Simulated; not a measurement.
# Ti2O2Cl2, a composed functional: a self-consistent calculation at fixed positions

Program: an electronic-structure code (development build), plane waves with its own PAW datasets. The cell is a known structure type with other elements put in, at an estimated volume. It was generated, and needn't be a real material.

## Input

Lengths are in Å, energies in eV and positions fractional. Keys for the starting density, mixing and convergence are left out.

```yaml
crystal:
  lattice:
    - [3.627309, 0.0, 0.0]
    - [0.0, 3.339959, 0.0]
    - [0.0, 0.0, 8.169347]
  atoms:
    - { symbol: Ti, position: [0.25, 0.75, 0.1108] }
    - { symbol: Ti, position: [0.75, 0.25, 0.8892] }
    - { symbol: O, position: [0.25, 0.25, 0.945] }
    - { symbol: O, position: [0.75, 0.75, 0.055] }
    - { symbol: Cl, position: [0.25, 0.25, 0.328] }
    - { symbol: Cl, position: [0.75, 0.75, 0.672] }
kpoints:
  mp_grid: { grid: [5, 5, 3], shift: [0.5, 0.5, 0.0] }
magnetization:
  spin_polarized: false
scf:
  occupations: { method: fermi_dirac, width: 0.0372 }
  lower_state_search: "off"
hamiltonian:
  pseudopotentials: { kind: paw }
  xc: { exchange: r2scan, correlation: pbe }
total_charge: 1
basis:
  ecutwfc: 500
```

## Result

- Free energy: -8330.7114 eV per cell, -1388.4519 eV per atom (its zero depends on the PAW datasets)
- Energy extrapolated to zero smearing: -8330.7018 eV per cell
- Valence electrons: 49
- k-points at the start of the run: 18
- Spin: not polarised

Electrons near each atom are the smooth valence density's integral over a sphere (radii in Å: Ti 1.40, O 0.95, Cl 1.28). The spheres may overlap, only waves up to 11 Å⁻¹ are summed, and the values aren't ionic charges.

| Atom | Electrons |
|---|---|
| Ti 1 | 11.42 |
| Ti 2 | 11.42 |
| O 3 | 5.86 |
| O 4 | 5.86 |
| Cl 5 | 6.16 |
| Cl 6 | 6.16 |

Long-wave Fourier components of the smooth valence density, as its integral over the cell times exp(-iG·r), in electrons:

| h k l | d, Å | Re | Im |
|---|---|---|---|
| 0 0 1 | 8.169 | 21.5 | 0.00 |
| 0 0 2 | 4.085 | 5.58 | 0.00 |
| 1 0 1 | 3.315 | -13.5 | 0.00 |
| 1 0 -1 | 3.315 | 13.5 | 0.00 |
| 0 1 1 | 3.092 | 5.95 | 0.00 |
| 0 1 -1 | 3.092 | -5.95 | 0.00 |
| 0 0 3 | 2.723 | 3.72 | 0.00 |
| 1 0 2 | 2.712 | -2.86 | 0.00 |
| 1 0 -2 | 2.712 | 2.86 | 0.00 |
| 0 1 2 | 2.586 | 22.0 | 0.00 |
| 0 1 -2 | 2.586 | -22.0 | 0.00 |
| 1 1 0 | 2.457 | -0.59 | 0.00 |
| 1 -1 0 | 2.457 | 0.59 | 0.00 |
| 1 1 1 | 2.353 | 3.84 | 0.00 |

This state isn't known to be the ground state.
